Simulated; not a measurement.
# Cu2GeZnS4, r2SCAN with spin-orbit coupling: a self-consistent calculation at fixed positions

Program: an electronic-structure code (development build), plane waves with its own PAW datasets. The cell is a known structure type with other elements put in, at an estimated volume. It was generated, and needn't be a real material.

## Input

Lengths are in Å, energies in eV and positions fractional. Keys for the starting density, mixing and convergence are left out.

```yaml
crystal:
  lattice:
    - [0.0, 5.450778, 0.0]
    - [5.450778, 0.0, 0.0]
    - [2.725389, 2.725389, -5.365681]
  atoms:
    - { symbol: Cu, position: [0.25, 0.75, 0.5] }
    - { symbol: Cu, position: [0.75, 0.25, 0.5] }
    - { symbol: Ge, position: [0.5, 0.5, 0.0] }
    - { symbol: Zn, position: [0.0, 0.0, 0.0] }
    - { symbol: S, position: [0.3794, 0.3794, 0.7526] }
    - { symbol: S, position: [0.6206, 0.132, 0.2474] }
    - { symbol: S, position: [0.868, 0.868, 0.7526] }
    - { symbol: S, position: [0.132, 0.6206, 0.2474] }
kpoints:
  mp_grid: { grid: [4, 4, 4], shift: [0.0, 0.0, 0.0] }
magnetization:
  noncollinear: true
  spin_orbit: true
scf:
  occupations: { method: fermi_dirac, width: 0.0236 }
hamiltonian:
  pseudopotentials: { kind: paw_fr }
  xc: r2scan
basis:
  ecutwfc: 500
```

## Result

- Free energy: -24509.0356 eV per cell, -3063.6294 eV per atom (its zero depends on the PAW datasets)
- Energy extrapolated to zero smearing: -24509.0356 eV per cell
- Valence electrons: 88
- k-points at the start of the run: 13
- Spin: spinor wavefunctions, with every site's spin moment under 0.01 μB

Electrons near each atom are the smooth valence density's integral over a sphere (radii in Å: Cu 1.40, Ge 1.40, Zn 1.40, S 1.32). The spheres may overlap, only waves up to 11 Å⁻¹ are summed, and the values aren't ionic charges.

| Atom | Electrons |
|---|---|
| Cu 1 | 18.63 |
| Cu 2 | 18.63 |
| Ge 3 | 13.10 |
| Zn 4 | 11.34 |
| S 5 | 5.42 |
| S 6 | 5.42 |
| S 7 | 5.42 |
| S 8 | 5.42 |

Long-wave Fourier components of the smooth valence density, as its integral over the cell times exp(-iG·r), in electrons:

| h k l | d, Å | Re | Im |
|---|---|---|---|
| 0 0 1 | 5.366 | -11.8 | 0.00 |
| 0 1 0 | 4.860 | -1.97 | 0.00 |
| 0 1 1 | 4.860 | -1.97 | 0.00 |
| 1 0 0 | 4.860 | -1.97 | 0.00 |
| 1 0 1 | 4.860 | -1.97 | 0.00 |
| 1 1 1 | 3.854 | -12.0 | 0.00 |
| 1 -1 0 | 3.854 | -12.0 | 0.00 |
| 1 1 0 | 3.130 | 48.1 | 11.2 |
| 1 1 2 | 3.130 | 48.1 | -11.2 |
| 1 -1 1 | 3.130 | 48.1 | 11.2 |
| 1 -1 -1 | 3.130 | 48.1 | -11.2 |
| 0 1 -1 | 2.991 | -0.80 | 0.00 |
| 1 0 -1 | 2.991 | -0.80 | 0.00 |
| 0 1 2 | 2.991 | -0.80 | 0.00 |

This state isn't known to be the ground state.
